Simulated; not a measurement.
# ScCdGa3, r2SCAN: a self-consistent calculation at fixed positions

Program: an electronic-structure code (development build), plane waves with its own PAW datasets. The cell is a known structure type with other elements put in, then strained and with its atoms displaced. It was generated, and needn't be a real material.

## Input

Lengths are in Å, energies in eV and positions fractional. Keys for the starting density, mixing and convergence are left out.

```yaml
crystal:
  lattice:
    - [-0.017652, 4.298689, -0.021942]
    - [4.368855, -0.017652, -0.028001]
    - [2.210742, 2.168055, -5.450854]
  atoms:
    - { symbol: Sc, position: [0.166062, 0.146344, 0.719898] }
    - { symbol: Cd, position: [0.523254, 0.527542, 0.946759] }
    - { symbol: Ga, position: [0.8713, 0.354782, 0.257814] }
    - { symbol: Ga, position: [0.36252, 0.842015, 0.233746] }
    - { symbol: Ga, position: [0.767404, 0.754851, 0.483185] }
kpoints:
  mp_grid: { grid: [5, 5, 4], shift: [0.0, 0.5, 0.0] }
magnetization:
  spin_polarized: false
scf:
  occupations: { method: gaussian, width: 0.0247 }
  lower_state_search: "off"
hamiltonian:
  pseudopotentials: { kind: paw }
  xc: r2scan
basis:
  ecutwfc: 500
```

## Result

- Free energy: -21779.9461 eV per cell, -4355.9892 eV per atom (its zero depends on the PAW datasets)
- Energy extrapolated to zero smearing: -21779.9455 eV per cell
- Valence electrons: 70
- k-points at the start of the run: 51
- Spin: not polarised

Electrons near each atom are the smooth valence density's integral over a sphere (radii in Å: Sc 1.40, Cd 1.40, Ga 1.40). The spheres may overlap, only waves up to 11 Å⁻¹ are summed, and the values aren't ionic charges.

| Atom | Electrons |
|---|---|
| Sc 1 | 9.21 |
| Cd 2 | 18.98 |
| Ga 3 | 12.11 |
| Ga 4 | 12.10 |
| Ga 5 | 12.31 |

Long-wave Fourier components of the smooth valence density, as its integral over the cell times exp(-iG·r), in electrons:

| h k l | d, Å | Re | Im |
|---|---|---|---|
| 0 0 1 | 5.425 | 4.06 | -9.52 |
| 0 1 1 | 4.071 | -8.41 | -5.30 |
| 0 1 0 | 4.034 | -11.3 | 7.58 |
| 1 0 1 | 4.010 | -11.2 | -10.0 |
| 1 0 0 | 3.982 | -10.2 | 5.67 |
| 1 -1 0 | 3.077 | 10.8 | 1.00 |
| 1 1 1 | 3.051 | 11.2 | -5.83 |
| 0 1 2 | 2.804 | -15.1 | 3.77 |
| 1 0 2 | 2.782 | -18.9 | 7.85 |
| 0 1 -1 | 2.768 | -17.1 | -4.49 |
| 1 0 -1 | 2.754 | -19.1 | -5.10 |
| 0 0 2 | 2.713 | -3.99 | 6.56 |
| 1 1 2 | 2.678 | -1.28 | 25.3 |
| 1 -1 -1 | 2.678 | -0.76 | -24.3 |

This state isn't known to be the ground state.
